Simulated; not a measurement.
# Ba2S6Ta2, PBE: a self-consistent calculation at fixed positions

Program: an electronic-structure code (development build), plane waves with its own PAW datasets. The cell is strained, with displaced atoms. It was generated, and needn't be a real material.

## Input

Lengths are in Å, energies in eV and positions fractional. Keys for the starting density, mixing and convergence are left out.

```yaml
crystal:
  lattice:
    - [6.831695, 0.076709, 0.082123]
    - [-3.349416, 5.782476, -0.009861]
    - [0.068904, 0.030228, 5.70859]
  atoms:
    - { symbol: Ba, position: [0.301957, 0.646546, 0.757943] }
    - { symbol: Ba, position: [0.654542, 0.332477, 0.261055] }
    - { symbol: S, position: [0.150927, 0.325184, 0.26391] }
    - { symbol: S, position: [0.87124, 0.188114, 0.764988] }
    - { symbol: S, position: [0.63751, 0.833057, 0.241196] }
    - { symbol: S, position: [0.842729, 0.691967, 0.781515] }
    - { symbol: S, position: [0.160862, 0.83919, 0.273003] }
    - { symbol: S, position: [0.355527, 0.208444, 0.746064] }
    - { symbol: Ta, position: [0.00731, 0.996718, 0.989417] }
    - { symbol: Ta, position: [0.981163, 0.976625, 0.505248] }
kpoints:
  mp_grid: { grid: [3, 3, 3], shift: [0.5, 0.5, 0.0] }
magnetization:
  spin_polarized: false
scf:
  occupations: { method: gaussian, width: 0.0461 }
  lower_state_search: "off"
hamiltonian:
  pseudopotentials: { kind: paw }
  xc: pbe
basis:
  ecutwfc: 420
```

## Result

- Free energy: -37189.1937 eV per cell, -3718.9194 eV per atom (its zero depends on the PAW datasets)
- Energy extrapolated to zero smearing: -37189.1936 eV per cell
- Valence electrons: 82
- k-points at the start of the run: 14
- Spin: not polarised

Electrons near each atom are the smooth valence density's integral over a sphere (radii in Å: Ba 1.40, S 1.32, Ta 1.40). The spheres may overlap, only waves up to 11 Å⁻¹ are summed, and the values aren't ionic charges.

| Atom | Electrons |
|---|---|
| Ba 1 | 7.33 |
| Ba 2 | 7.31 |
| S 3 | 5.50 |
| S 4 | 5.60 |
| S 5 | 5.37 |
| S 6 | 5.82 |
| S 7 | 5.60 |
| S 8 | 5.41 |
| Ta 9 | 11.70 |
| Ta 10 | 11.60 |

Long-wave Fourier components of the smooth valence density, as its integral over the cell times exp(-iG·r), in electrons:

| h k l | d, Å | Re | Im |
|---|---|---|---|
| 1 0 0 | 5.949 | 20.2 | -0.81 |
| 1 -1 0 | 5.833 | 19.6 | -0.26 |
| 0 1 0 | 5.819 | 17.3 | 0.48 |
| 0 0 1 | 5.707 | 0.28 | 0.96 |
| 1 0 1 | 4.173 | 3.29 | 2.79 |
| 1 -1 1 | 4.111 | -2.26 | 2.23 |
| 0 1 1 | 4.096 | -1.84 | -0.88 |
| 1 0 -1 | 4.066 | -2.62 | -2.80 |
| 0 1 -1 | 4.054 | 1.62 | 0.69 |
| 1 -1 -1 | 4.048 | 2.99 | -1.37 |
| 2 -1 0 | 3.414 | 17.1 | 1.80 |
| 1 1 0 | 3.406 | 16.6 | 3.24 |
| 1 -2 0 | 3.341 | 16.1 | -1.45 |
| 2 0 0 | 2.974 | 4.81 | 0.03 |

This state isn't known to be the ground state.
